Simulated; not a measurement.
# CoSe4GeCu2, PBE: a self-consistent calculation at fixed positions

Program: an electronic-structure code (development build), plane waves with its own PAW datasets. The cell is a known structure type with other elements put in, then strained and with its atoms displaced. It was generated, and needn't be a real material.

## Input

Lengths are in Å, energies in eV and positions fractional. Keys for the starting density, mixing and convergence are left out.

```yaml
crystal:
  lattice:
    - [0.004054, 5.548329, -0.002893]
    - [5.527203, 0.004054, 0.001755]
    - [2.763877, 2.779079, -5.521748]
  atoms:
    - { symbol: Co, position: [0.01546, 0.017613, 0.957022] }
    - { symbol: Se, position: [0.400071, 0.367269, 0.743651] }
    - { symbol: Se, position: [0.640883, 0.111545, 0.259437] }
    - { symbol: Se, position: [0.879478, 0.919464, 0.734393] }
    - { symbol: Se, position: [0.070697, 0.66383, 0.27366] }
    - { symbol: Ge, position: [0.500716, 0.512689, 0.97381] }
    - { symbol: Cu, position: [0.752199, 0.245364, 0.483363] }
    - { symbol: Cu, position: [0.255611, 0.712494, 0.520165] }
kpoints:
  mp_grid: { grid: [4, 4, 3], shift: [0.0, 0.5, 0.5] }
magnetization:
  spin_polarized: false
scf:
  occupations: { method: fermi_dirac }
  lower_state_search: "off"
hamiltonian:
  pseudopotentials: { kind: paw }
  xc: pbe
basis:
  ecutwfc: 420
```

## Result

- Free energy: -44548.1683 eV per cell, -5568.5210 eV per atom (its zero depends on the PAW datasets)
- Energy extrapolated to zero smearing: -44548.0591 eV per cell
- Valence electrons: 133
- k-points at the start of the run: 24
- Spin: not polarised

Electrons near each atom are the smooth valence density's integral over a sphere (radii in Å: Co 1.39, Se 1.40, Ge 1.40, Cu 1.40). The spheres may overlap, only waves up to 11 Å⁻¹ are summed, and the values aren't ionic charges.

| Atom | Electrons |
|---|---|
| Co 1 | 16.77 |
| Se 2 | 15.30 |
| Se 3 | 15.11 |
| Se 4 | 15.27 |
| Se 5 | 15.02 |
| Ge 6 | 12.85 |
| Cu 7 | 18.94 |
| Cu 8 | 18.60 |

Long-wave Fourier components of the smooth valence density, as its integral over the cell times exp(-iG·r), in electrons:

| h k l | d, Å | Re | Im |
|---|---|---|---|
| 0 0 1 | 5.521 | -12.5 | 6.52 |
| 1 0 1 | 4.960 | 9.01 | -4.50 |
| 1 0 0 | 4.956 | 5.34 | 4.65 |
| 0 1 0 | 4.944 | 5.84 | -1.76 |
| 0 1 1 | 4.941 | 8.55 | -0.84 |
| 1 1 1 | 3.919 | -6.88 | 0.54 |
| 1 -1 0 | 3.913 | -5.00 | 1.95 |
| 1 1 2 | 3.196 | 46.0 | -35.6 |
| 1 1 0 | 3.195 | 55.9 | 44.2 |
| 1 -1 1 | 3.194 | 46.7 | 44.0 |
| 1 -1 -1 | 3.191 | 57.1 | -50.2 |
| 1 0 2 | 3.069 | -4.91 | -0.97 |
| 1 0 -1 | 3.066 | -4.98 | 0.64 |
| 0 1 -1 | 3.064 | 3.34 | -2.04 |

This state isn't known to be the ground state.
